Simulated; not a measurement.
# Zr2Ge2Al2, PBE: a self-consistent calculation at fixed positions

Program: an electronic-structure code (development build), plane waves with its own PAW datasets. The cell is a known structure type with other elements put in, at an estimated volume. It was generated, and needn't be a real material.

## Input

Lengths are in Å, energies in eV and positions fractional. Keys for the starting density, mixing and convergence are left out.

```yaml
crystal:
  lattice:
    - [4.097685, 0.0, 0.0]
    - [0.0, 4.097685, 0.0]
    - [0.0, 0.0, 7.308719]
  atoms:
    - { symbol: Zr, position: [0.25, 0.25, 0.618] }
    - { symbol: Zr, position: [0.75, 0.75, 0.382] }
    - { symbol: Ge, position: [0.25, 0.25, 0.217] }
    - { symbol: Ge, position: [0.75, 0.75, 0.783] }
    - { symbol: Al, position: [0.75, 0.25, 0.0] }
    - { symbol: Al, position: [0.25, 0.75, 0.0] }
kpoints:
  mp_grid: { grid: [5, 5, 3], shift: [0.5, 0.5, 0.0] }
magnetization:
  spin_polarized: false
scf:
  occupations: { method: fermi_dirac, width: 0.0844 }
  lower_state_search: "off"
hamiltonian:
  pseudopotentials: { kind: paw }
  xc: pbe
basis:
  ecutwfc: 420
```

## Result

- Free energy: -18033.5728 eV per cell, -3005.5955 eV per atom (its zero depends on the PAW datasets)
- Energy extrapolated to zero smearing: -18033.5010 eV per cell
- Valence electrons: 58
- k-points at the start of the run: 12
- Spin: not polarised

Electrons near each atom are the smooth valence density's integral over a sphere (radii in Å: Zr 1.40, Ge 1.40, Al 1.40). The spheres may overlap, only waves up to 11 Å⁻¹ are summed, and the values aren't ionic charges.

| Atom | Electrons |
|---|---|
| Zr 1 | 9.86 |
| Zr 2 | 9.86 |
| Ge 3 | 13.14 |
| Ge 4 | 13.14 |
| Al 5 | 2.20 |
| Al 6 | 2.20 |

Long-wave Fourier components of the smooth valence density, as its integral over the cell times exp(-iG·r), in electrons:

| h k l | d, Å | Re | Im |
|---|---|---|---|
| 0 0 1 | 7.309 | -5.51 | 0.00 |
| 0 0 2 | 3.654 | -16.2 | 0.00 |
| 0 1 1 | 3.574 | -11.3 | 0.00 |
| 0 1 -1 | 3.574 | 11.3 | 0.00 |
| 1 0 1 | 3.574 | -11.3 | 0.00 |
| 1 0 -1 | 3.574 | 11.3 | 0.00 |
| 1 1 0 | 2.897 | -29.4 | 0.00 |
| 1 -1 0 | 2.897 | 29.4 | 0.00 |
| 0 1 2 | 2.727 | -17.7 | 0.00 |
| 0 1 -2 | 2.727 | 17.7 | 0.00 |
| 1 0 2 | 2.727 | -17.7 | 0.00 |
| 1 0 -2 | 2.727 | 17.7 | 0.00 |
| 1 1 1 | 2.694 | 4.23 | 0.00 |
| 1 1 -1 | 2.694 | 4.23 | 0.00 |

This state isn't known to be the ground state.
